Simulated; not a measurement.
# Cd2V6Sm3NIn, a composed functional: a self-consistent calculation at fixed positions

Program: an electronic-structure code (development build), plane waves with its own PAW datasets. The cell is a stack of two films. It was generated, and needn't be a real material.

## Input

Lengths are in Å, energies in eV and positions fractional. Keys for the starting density, mixing and convergence are left out.

```yaml
crystal:
  lattice:
    - [4.954077, -0.016639, -0.012697]
    - [0.016639, -4.980034, -0.011634]
    - [-0.038914, 0.035656, 15.219561]
  atoms:
    - { symbol: Cd, position: [0.95739, 0.218127, 0.246726] }
    - { symbol: Cd, position: [0.948582, 0.271004, 0.571214] }
    - { symbol: V, position: [0.900333, 0.719582, 0.080125] }
    - { symbol: V, position: [0.947242, 0.716331, 0.43755] }
    - { symbol: V, position: [0.474595, 0.230087, 0.087599] }
    - { symbol: V, position: [0.406269, 0.220501, 0.396686] }
    - { symbol: V, position: [0.437883, 0.710646, 0.241881] }
    - { symbol: V, position: [0.440894, 0.726244, 0.575263] }
    - { symbol: Sm, position: [0.57573, 0.403571, 0.757616] }
    - { symbol: Sm, position: [0.159198, 0.853928, 0.749899] }
    - { symbol: Sm, position: [0.636119, 0.871665, 0.907542] }
    - { symbol: "N", position: [0.623105, 0.879526, 0.767896] }
    - { symbol: In, position: [0.136218, 0.409084, 0.913444] }
kpoints:
  mp_grid: { grid: [4, 4, 2], shift: [0.0, 0.5, 0.5] }
magnetization:
  spin_polarized: false
scf:
  occupations: { method: fermi_dirac, width: 0.0246 }
  lower_state_search: "off"
hamiltonian:
  pseudopotentials: { kind: paw }
  xc: { exchange: pbe, correlation: pbe }
basis:
  ecutwfc: 420
```

## Result

- Free energy: -64668.6010 eV per cell, -4974.5078 eV per atom (its zero depends on the PAW datasets)
- Energy extrapolated to zero smearing: -64668.5052 eV per cell
- Valence electrons: 184
- k-points at the start of the run: 16
- Spin: not polarised

Electrons near each atom are the smooth valence density's integral over a sphere (radii in Å: Cd 1.40, V 1.40, Sm 1.40, N 1.02, In 1.40). The spheres may overlap, only waves up to 11 Å⁻¹ are summed, and the values aren't ionic charges.

| Atom | Electrons |
|---|---|
| Cd 1 | 18.54 |
| Cd 2 | 18.60 |
| V 3 | 11.51 |
| V 4 | 11.44 |
| V 5 | 11.47 |
| V 6 | 11.41 |
| V 7 | 11.41 |
| V 8 | 11.54 |
| Sm 9 | 13.79 |
| Sm 10 | 13.80 |
| Sm 11 | 13.88 |
| N 12 | 4.83 |
| In 13 | 11.44 |

Long-wave Fourier components of the smooth valence density, as its integral over the cell times exp(-iG·r), in electrons:

| h k l | d, Å | Re | Im |
|---|---|---|---|
| 0 0 1 | 15.219 | -2.78 | 7.58 |
| 0 0 2 | 7.610 | -10.2 | -1.14 |
| 0 0 3 | 5.073 | -14.7 | 7.36 |
| 0 1 0 | 4.980 | -3.84 | -3.51 |
| 1 0 0 | 4.954 | 3.17 | 3.78 |
| 0 1 -1 | 4.739 | 17.0 | 9.11 |
| 0 1 1 | 4.726 | -11.6 | 5.50 |
| 1 0 -1 | 4.718 | -11.6 | 15.1 |
| 1 0 1 | 4.704 | -10.8 | -3.66 |
| 0 1 -2 | 4.176 | -0.80 | -1.13 |
| 1 0 -2 | 4.161 | 3.97 | 11.5 |
| 0 1 2 | 4.158 | -10.5 | 5.95 |
| 1 0 2 | 4.142 | 13.9 | -0.80 |
| 0 0 4 | 3.805 | 12.6 | -11.5 |

This state isn't known to be the ground state.
